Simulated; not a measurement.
# OsHf, HSE06 with spin-orbit coupling: a self-consistent calculation at fixed positions

Program: an electronic-structure code (development build), plane waves with its own PAW datasets. The cell is strained, with displaced atoms. It was generated, and needn't be a real material.

## Input

Lengths are in Å, energies in eV and positions fractional. Keys for the starting density, mixing and convergence are left out.

```yaml
crystal:
  lattice:
    - [3.360009, 0.00791, 0.008462]
    - [0.00791, 3.044967, -0.045123]
    - [0.008462, -0.045123, 3.183101]
  atoms:
    - { symbol: Os, position: [0.489552, 0.463141, 0.556618] }
    - { symbol: Hf, position: [0.007084, 0.126164, 0.048213] }
kpoints:
  mp_grid: { grid: [3, 4, 3], shift: [0, 0, 0] }
magnetization:
  noncollinear: true
  spin_orbit: true
scf:
  occupations: { method: fermi_dirac }
hamiltonian:
  pseudopotentials: { kind: paw_fr }
  xc: hse06
basis:
  ecutwfc: 420
```

## Result

The hybrid ran on the mesh above. Its free energy and density were then corrected to a 5×6×6 mesh, by adding the change that a PBE run showed between the two meshes.

- Free energy: -27118.4882 eV per cell, -13559.2441 eV per atom (its zero depends on the PAW datasets)
- Valence electrons: 42
- k-points at the start of the run: 19
- Spin: spinor wavefunctions, with every site's spin moment under 0.01 μB

Electrons near each atom are the smooth valence density's integral over a sphere (radii in Å: Os 1.40, Hf 1.40). The spheres may overlap, only waves up to 11 Å⁻¹ are summed, and the values aren't ionic charges.

| Atom | Electrons |
|---|---|
| Os 1 | 15.24 |
| Hf 2 | 24.55 |

Long-wave Fourier components of the smooth valence density, as its integral over the cell times exp(-iG·r), in electrons:

| h k l | d, Å | Re | Im |
|---|---|---|---|
| 1 0 0 | 3.360 | 8.48 | -1.52 |
| 0 0 1 | 3.182 | 8.16 | -2.01 |
| 0 1 0 | 3.044 | 3.38 | -14.8 |
| 1 0 1 | 2.317 | 19.5 | -6.66 |
| 1 0 -1 | 2.304 | 19.5 | 6.23 |
| 1 1 0 | 2.262 | 15.2 | -8.43 |
| 1 -1 0 | 2.250 | 16.2 | 8.36 |
| 0 1 -1 | 2.232 | 17.2 | -3.01 |
| 0 1 1 | 2.168 | 11.9 | -12.5 |
| 1 1 -1 | 1.859 | 6.11 | -8.26 |
| 1 -1 1 | 1.859 | 6.25 | 6.93 |
| 1 1 1 | 1.828 | 0.37 | -9.59 |
| 1 -1 -1 | 1.816 | 1.29 | 8.54 |
| 2 0 0 | 1.680 | 12.8 | -0.40 |

This state isn't known to be the ground state.
